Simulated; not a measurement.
# HfCo2GaMgZnAg2, r2SCAN: a self-consistent calculation at fixed positions

Program: an electronic-structure code (development build), plane waves with its own PAW datasets. The cell is a stack of two films. It was generated, and needn't be a real material.

## Input

Lengths are in Å, energies in eV and positions fractional. Keys for the starting density, mixing and convergence are left out.

```yaml
crystal:
  lattice:
    - [4.406784, -0.000923, -0.002194]
    - [2.202593, 3.819047, 0.002117]
    - [-0.003774, 0.006384, 7.604795]
  atoms:
    - { symbol: Hf, position: [0.705656, 0.820056, 0.378801] }
    - { symbol: Co, position: [0.709514, 0.807974, 0.043243] }
    - { symbol: Co, position: [0.373492, 0.490428, 0.257423] }
    - { symbol: Ga, position: [0.036622, 0.176455, 0.157397] }
    - { symbol: Mg, position: [0.672264, 0.739478, 0.764156] }
    - { symbol: Zn, position: [0.006591, 0.124928, 0.498225] }
    - { symbol: Ag, position: [0.993188, 0.138116, 0.895611] }
    - { symbol: Ag, position: [0.376555, 0.399075, 0.633313] }
kpoints:
  mp_grid: { grid: [5, 5, 3], shift: [0.0, 0.0, 0.0] }
magnetization:
  spin_polarized: false
scf:
  occupations: { method: fermi_dirac }
  lower_state_search: "off"
hamiltonian:
  pseudopotentials: { kind: paw }
  xc: r2scan
basis:
  ecutwfc: 500
```

## Result

- Free energy: -50242.4729 eV per cell, -6280.3091 eV per atom (its zero depends on the PAW datasets)
- Energy extrapolated to zero smearing: -50242.3928 eV per cell
- Valence electrons: 133
- k-points at the start of the run: 38
- Spin: not polarised

Electrons near each atom are the smooth valence density's integral over a sphere (radii in Å: Hf 1.40, Co 1.39, Ga 1.40, Mg 1.40, Zn 1.40, Ag 1.40). The spheres may overlap, only waves up to 11 Å⁻¹ are summed, and the values aren't ionic charges.

| Atom | Electrons |
|---|---|
| Hf 1 | 24.08 |
| Co 2 | 16.70 |
| Co 3 | 16.58 |
| Ga 4 | 12.90 |
| Mg 5 | 9.45 |
| Zn 6 | 11.59 |
| Ag 7 | 18.53 |
| Ag 8 | 18.21 |

Long-wave Fourier components of the smooth valence density, as its integral over the cell times exp(-iG·r), in electrons:

| h k l | d, Å | Re | Im |
|---|---|---|---|
| 0 0 1 | 7.605 | -4.17 | -14.2 |
| 0 1 0 | 3.820 | 7.84 | 2.45 |
| 1 0 0 | 3.818 | 1.03 | 17.3 |
| 1 1 0 | 3.817 | -10.0 | -1.97 |
| 0 0 2 | 3.802 | -1.02 | 5.78 |
| 0 1 1 | 3.416 | 21.8 | -1.16 |
| 1 0 -1 | 3.414 | 9.50 | 3.16 |
| 1 1 -1 | 3.411 | -4.07 | -23.8 |
| 1 1 1 | 3.411 | 5.16 | -10.7 |
| 0 1 -1 | 3.411 | -2.16 | -0.29 |
| 1 0 1 | 3.410 | 18.9 | 9.98 |
| 0 1 2 | 2.697 | 8.04 | 16.7 |
| 1 0 -2 | 2.696 | 37.1 | 6.82 |
| 1 1 -2 | 2.694 | -16.4 | -4.15 |

This state isn't known to be the ground state.
